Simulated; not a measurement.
# C4V4Gd4, PBE: a self-consistent calculation at fixed positions

Program: an electronic-structure code (development build), plane waves with its own PAW datasets. The cell is a known structure type with other elements put in, then strained and with its atoms displaced. It was generated, and needn't be a real material.

## Input

Lengths are in Å, energies in eV and positions fractional. Keys for the starting density, mixing and convergence are left out.

```yaml
crystal:
  lattice:
    - [6.830485, 0.178547, -0.030171]
    - [0.095683, 3.652955, -0.047373]
    - [-0.036139, -0.105886, 8.249144]
  atoms:
    - { symbol: C, position: [0.797322, 0.240897, 0.600469] }
    - { symbol: C, position: [0.754656, 0.749689, 0.088073] }
    - { symbol: C, position: [0.264452, 0.234323, 0.883648] }
    - { symbol: C, position: [0.235167, 0.773451, 0.395808] }
    - { symbol: V, position: [0.155266, 0.291539, 0.550153] }
    - { symbol: V, position: [0.378911, 0.757961, 0.041968] }
    - { symbol: V, position: [0.61709, 0.242927, 0.951051] }
    - { symbol: V, position: [0.877266, 0.719926, 0.474625] }
    - { symbol: Gd, position: [0.044299, 0.289493, 0.173542] }
    - { symbol: Gd, position: [0.465145, 0.746467, 0.66485] }
    - { symbol: Gd, position: [0.534513, 0.208366, 0.321727] }
    - { symbol: Gd, position: [0.963028, 0.801105, 0.8222] }
kpoints:
  mp_grid: { grid: [3, 5, 3], shift: [0.0, 0.5, 0.0] }
magnetization:
  spin_polarized: false
scf:
  occupations: { method: fermi_dirac }
  lower_state_search: "off"
hamiltonian:
  pseudopotentials: { kind: paw }
  xc: pbe
basis:
  ecutwfc: 420
```

## Result

- Free energy: -49951.1786 eV per cell, -4162.5982 eV per atom (its zero depends on the PAW datasets)
- Energy extrapolated to zero smearing: -49949.5852 eV per cell
- Valence electrons: 140
- k-points at the start of the run: 23
- Spin: not polarised

Electrons near each atom are the smooth valence density's integral over a sphere (radii in Å: C 1.06, V 1.40, Gd 1.40). The spheres may overlap, only waves up to 11 Å⁻¹ are summed, and the values aren't ionic charges.

| Atom | Electrons |
|---|---|
| C 1 | 3.51 |
| C 2 | 3.43 |
| C 3 | 3.43 |
| C 4 | 3.46 |
| V 5 | 12.15 |
| V 6 | 12.10 |
| V 7 | 12.13 |
| V 8 | 12.22 |
| Gd 9 | 15.87 |
| Gd 10 | 15.93 |
| Gd 11 | 15.89 |
| Gd 12 | 15.92 |

Long-wave Fourier components of the smooth valence density, as its integral over the cell times exp(-iG·r), in electrons:

| h k l | d, Å | Re | Im |
|---|---|---|---|
| 0 0 1 | 8.247 | -0.99 | 2.36 |
| 1 0 0 | 6.823 | -1.32 | -2.66 |
| 1 0 -1 | 5.277 | -2.95 | -0.19 |
| 1 0 1 | 5.237 | -5.20 | 2.45 |
| 0 0 2 | 4.123 | 8.07 | -3.39 |
| 0 1 0 | 3.648 | 1.24 | 0.35 |
| 1 0 -2 | 3.541 | 10.4 | 1.99 |
| 1 0 2 | 3.517 | -13.4 | -1.26 |
| 2 0 0 | 3.412 | 29.6 | 1.48 |
| 0 1 -1 | 3.368 | 27.9 | -3.88 |
| 0 1 1 | 3.305 | -20.4 | 1.07 |
| 1 1 0 | 3.289 | -6.86 | 3.43 |
| 2 0 -1 | 3.161 | 13.4 | -1.18 |
| 1 -1 0 | 3.150 | -2.86 | 1.42 |

This state isn't known to be the ground state.
